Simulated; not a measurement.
# CaONH2, a composed functional: a self-consistent calculation at fixed positions

Program: an electronic-structure code (development build), plane waves with its own PAW datasets. The cell is a crystal's, with a point defect. It was generated, and needn't be a real material.

## Input

Lengths are in Å, energies in eV and positions fractional. Keys for the starting density, mixing and convergence are left out.

```yaml
crystal:
  lattice:
    - [1.81026, 3.149663, 0.055219]
    - [-1.821225, 3.155994, 0.015737]
    - [0.053645, 0.055662, 4.927058]
  atoms:
    - { symbol: Ca, position: [0.997426, 0.000631, 0.993677] }
    - { symbol: O, position: [0.341796, 0.328994, 0.240593] }
    - { symbol: "N", position: [0.663898, 0.690435, 0.778612] }
    - { symbol: H, position: [0.329983, 0.338912, 0.441937] }
    - { symbol: H, position: [0.65758, 0.670086, 0.569861] }
kpoints:
  mp_grid: { grid: [6, 6, 4], shift: [0.5, 0.0, 0.0] }
magnetization:
  spin_polarized: false
scf:
  occupations: { method: cold, width: 0.0227 }
  lower_state_search: "off"
hamiltonian:
  pseudopotentials: { kind: paw }
  xc: { exchange: r2scan, correlation: pbesol }
basis:
  ecutwfc: 500
```

## Result

- Free energy: -2814.8042 eV per cell, -562.9608 eV per atom (its zero depends on the PAW datasets)
- Energy extrapolated to zero smearing: -2814.8042 eV per cell
- Valence electrons: 23
- k-points at the start of the run: 72
- Spin: not polarised

Electrons near each atom are the smooth valence density's integral over a sphere (radii in Å: Ca 1.40, O 0.95, N 1.02, H 0.66). The spheres may overlap, only waves up to 11 Å⁻¹ are summed, and the values aren't ionic charges.

| Atom | Electrons |
|---|---|
| Ca 1 | 8.59 |
| O 2 | 5.82 |
| N 3 | 4.89 |
| H 4 | 1.00 |
| H 5 | 0.94 |

Long-wave Fourier components of the smooth valence density, as its integral over the cell times exp(-iG·r), in electrons:

| h k l | d, Å | Re | Im |
|---|---|---|---|
| 0 0 1 | 4.925 | 7.46 | -0.80 |
| 1 1 0 | 3.152 | 0.87 | 1.31 |
| 0 1 0 | 3.152 | 1.73 | -0.73 |
| 1 0 0 | 3.141 | 0.83 | -0.73 |
| 1 0 1 | 2.685 | -1.36 | 1.24 |
| 1 1 1 | 2.683 | 11.6 | 0.16 |
| 0 1 -1 | 2.664 | 12.1 | -0.80 |
| 0 1 1 | 2.646 | -1.65 | 1.32 |
| 1 1 -1 | 2.628 | -1.35 | -0.47 |
| 1 0 -1 | 2.613 | 11.4 | -0.51 |
| 0 0 2 | 2.463 | -1.26 | 0.87 |
| 1 0 2 | 1.967 | 5.37 | 1.11 |
| 1 1 2 | 1.962 | 6.23 | -1.10 |
| 0 1 -2 | 1.948 | 5.82 | 0.68 |

This state isn't known to be the ground state.
